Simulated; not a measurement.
# Hf3SmBi2, PBE: a self-consistent calculation at fixed positions

Program: an electronic-structure code (development build), plane waves with its own PAW datasets. The cell is a known structure type with other elements put in, then strained and with its atoms displaced. It was generated, and needn't be a real material.

## Input

Lengths are in Å, energies in eV and positions fractional. Keys for the starting density, mixing and convergence are left out.

```yaml
crystal:
  lattice:
    - [2.493315, 4.218198, -0.044283]
    - [-2.28711, 4.099145, -0.02163]
    - [-0.035945, -0.060385, 7.806007]
  atoms:
    - { symbol: Hf, position: [0.363631, 0.317787, 0.680539] }
    - { symbol: Hf, position: [0.68589, 0.691207, 0.362605] }
    - { symbol: Hf, position: [0.033525, 0.981849, 0.491191] }
    - { symbol: Sm, position: [0.919421, 0.058386, 0.989671] }
    - { symbol: Bi, position: [0.364312, 0.335673, 0.258113] }
    - { symbol: Bi, position: [0.666114, 0.714198, 0.75904] }
kpoints:
  mp_grid: { grid: [4, 5, 3], shift: [0.0, 0.5, 0.0] }
magnetization:
  spin_polarized: false
scf:
  occupations: { method: fermi_dirac }
  lower_state_search: "off"
hamiltonian:
  pseudopotentials: { kind: paw }
  xc: pbe
basis:
  ecutwfc: 420
```

## Result

- Free energy: -80196.2823 eV per cell, -13366.0470 eV per atom (its zero depends on the PAW datasets)
- Energy extrapolated to zero smearing: -80195.8042 eV per cell
- Valence electrons: 124
- k-points at the start of the run: 31
- Spin: not polarised

Electrons near each atom are the smooth valence density's integral over a sphere (radii in Å: Hf 1.40, Sm 1.40, Bi 1.40). The spheres may overlap, only waves up to 11 Å⁻¹ are summed, and the values aren't ionic charges.

| Atom | Electrons |
|---|---|
| Hf 1 | 24.14 |
| Hf 2 | 24.14 |
| Hf 3 | 24.09 |
| Sm 4 | 13.71 |
| Bi 5 | 13.07 |
| Bi 6 | 13.19 |

Long-wave Fourier components of the smooth valence density, as its integral over the cell times exp(-iG·r), in electrons:

| h k l | d, Å | Re | Im |
|---|---|---|---|
| 0 0 1 | 7.805 | -35.9 | 3.14 |
| 1 0 0 | 4.232 | -3.88 | 5.79 |
| 1 1 0 | 4.154 | -2.70 | 6.80 |
| 0 1 0 | 4.055 | 7.21 | -0.01 |
| 0 0 2 | 3.902 | -5.23 | 10.3 |
| 1 0 -1 | 3.745 | -10.7 | 9.37 |
| 1 0 1 | 3.696 | 11.3 | -0.26 |
| 1 1 -1 | 3.691 | 14.1 | 5.06 |
| 1 1 1 | 3.644 | -7.99 | 2.66 |
| 0 1 -1 | 3.598 | -14.6 | -9.59 |
| 0 1 1 | 3.598 | 11.1 | -8.84 |
| 1 0 -2 | 2.892 | 66.2 | 1.61 |
| 1 1 -2 | 2.866 | 15.6 | -6.01 |
| 1 0 2 | 2.847 | 14.8 | 9.13 |

This state isn't known to be the ground state.
